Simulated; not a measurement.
# Tl4Mn2P2Sb8Sn, r2SCAN: a self-consistent calculation at fixed positions

Program: an electronic-structure code (development build), plane waves with its own PAW datasets. The cell is a crystal's, with a point defect. It was generated, and needn't be a real material.

## Input

Lengths are in Å, energies in eV and positions fractional. Keys for the starting density, mixing and convergence are left out.

```yaml
crystal:
  lattice:
    - [-8.271723, 0.015238, 6.86648]
    - [4.177253, -4.102498, 3.473392]
    - [4.157718, 4.078666, 3.468283]
  atoms:
    - { symbol: Tl, position: [0.000677, 0.505066, 0.50324] }
    - { symbol: Tl, position: [0.49998, 0.997398, 0.002574] }
    - { symbol: Tl, position: [0.249085, 0.750372, 0.749995] }
    - { symbol: Tl, position: [0.748534, 0.247894, 0.242474] }
    - { symbol: Mn, position: [0.246693, 0.245038, 0.246304] }
    - { symbol: Mn, position: [0.751746, 0.751824, 0.749027] }
    - { symbol: P, position: [0.004416, 0.999661, 0.999127] }
    - { symbol: P, position: [0.505338, 0.500155, 0.501987] }
    - { symbol: Sb, position: [0.033141, 0.029536, 0.397075] }
    - { symbol: Sb, position: [0.536963, 0.526168, 0.890962] }
    - { symbol: Sb, position: [0.284909, 0.641005, 0.288235] }
    - { symbol: Sb, position: [0.785054, 0.141804, 0.781447] }
    - { symbol: Sb, position: [0.210563, 0.214847, 0.862596] }
    - { symbol: Sb, position: [0.715324, 0.718644, 0.35395] }
    - { symbol: Sb, position: [0.464824, 0.10745, 0.465525] }
    - { symbol: Sb, position: [0.968908, 0.609861, 0.967775] }
    - { symbol: Sn, position: [0.936228, 0.774972, 0.20313] }
kpoints:
  mp_grid: { grid: [2, 3, 3], shift: [0.0, 0.5, 0.0] }
magnetization:
  spin_polarized: false
scf:
  occupations: { method: fermi_dirac, width: 0.0693 }
  lower_state_search: "off"
hamiltonian:
  pseudopotentials: { kind: paw }
  xc: r2scan
basis:
  ecutwfc: 500
```

## Result

- Free energy: -113174.5978 eV per cell, -6657.3293 eV per atom (its zero depends on the PAW datasets)
- Energy extrapolated to zero smearing: -113174.4775 eV per cell
- Valence electrons: 226
- k-points at the start of the run: 10
- Spin: not polarised

Electrons near each atom are the smooth valence density's integral over a sphere (radii in Å: Tl 1.40, Mn 1.40, P 1.39, Sb 1.40, Sn 1.40). The spheres may overlap, only waves up to 11 Å⁻¹ are summed, and the values aren't ionic charges.

| Atom | Electrons |
|---|---|
| Tl 1 | 11.42 |
| Tl 2 | 11.21 |
| Tl 3 | 11.20 |
| Tl 4 | 11.21 |
| Mn 5 | 14.20 |
| Mn 6 | 14.20 |
| P 7 | 5.43 |
| P 8 | 4.28 |
| Sb 9 | 13.22 |
| Sb 10 | 13.01 |
| Sb 11 | 13.00 |
| Sb 12 | 13.00 |
| Sb 13 | 13.04 |
| Sb 14 | 13.16 |
| Sb 15 | 12.99 |
| Sb 16 | 13.38 |
| Sn 17 | 13.63 |

Long-wave Fourier components of the smooth valence density, as its integral over the cell times exp(-iG·r), in electrons:

| h k l | d, Å | Re | Im |
|---|---|---|---|
| 1 0 0 | 10.570 | 13.1 | 5.20 |
| 0 1 0 | 6.504 | 3.03 | 12.4 |
| 0 0 1 | 6.479 | 4.02 | -11.6 |
| 1 -1 0 | 5.841 | 16.9 | -10.9 |
| 1 0 -1 | 5.814 | 9.57 | 10.7 |
| 0 1 1 | 5.332 | -7.56 | -0.79 |
| 2 0 0 | 5.285 | -10.8 | 5.99 |
| 1 1 0 | 5.279 | -21.3 | 13.1 |
| 1 0 1 | 5.273 | -11.8 | -9.23 |
| 1 -1 -1 | 5.154 | 10.9 | 2.75 |
| 1 1 1 | 4.446 | 8.23 | 5.85 |
| 2 -1 0 | 4.349 | 9.02 | -5.29 |
| 2 0 -1 | 4.334 | -5.63 | 6.98 |
| 2 -1 -1 | 4.152 | 20.7 | 5.79 |

This state isn't known to be the ground state.
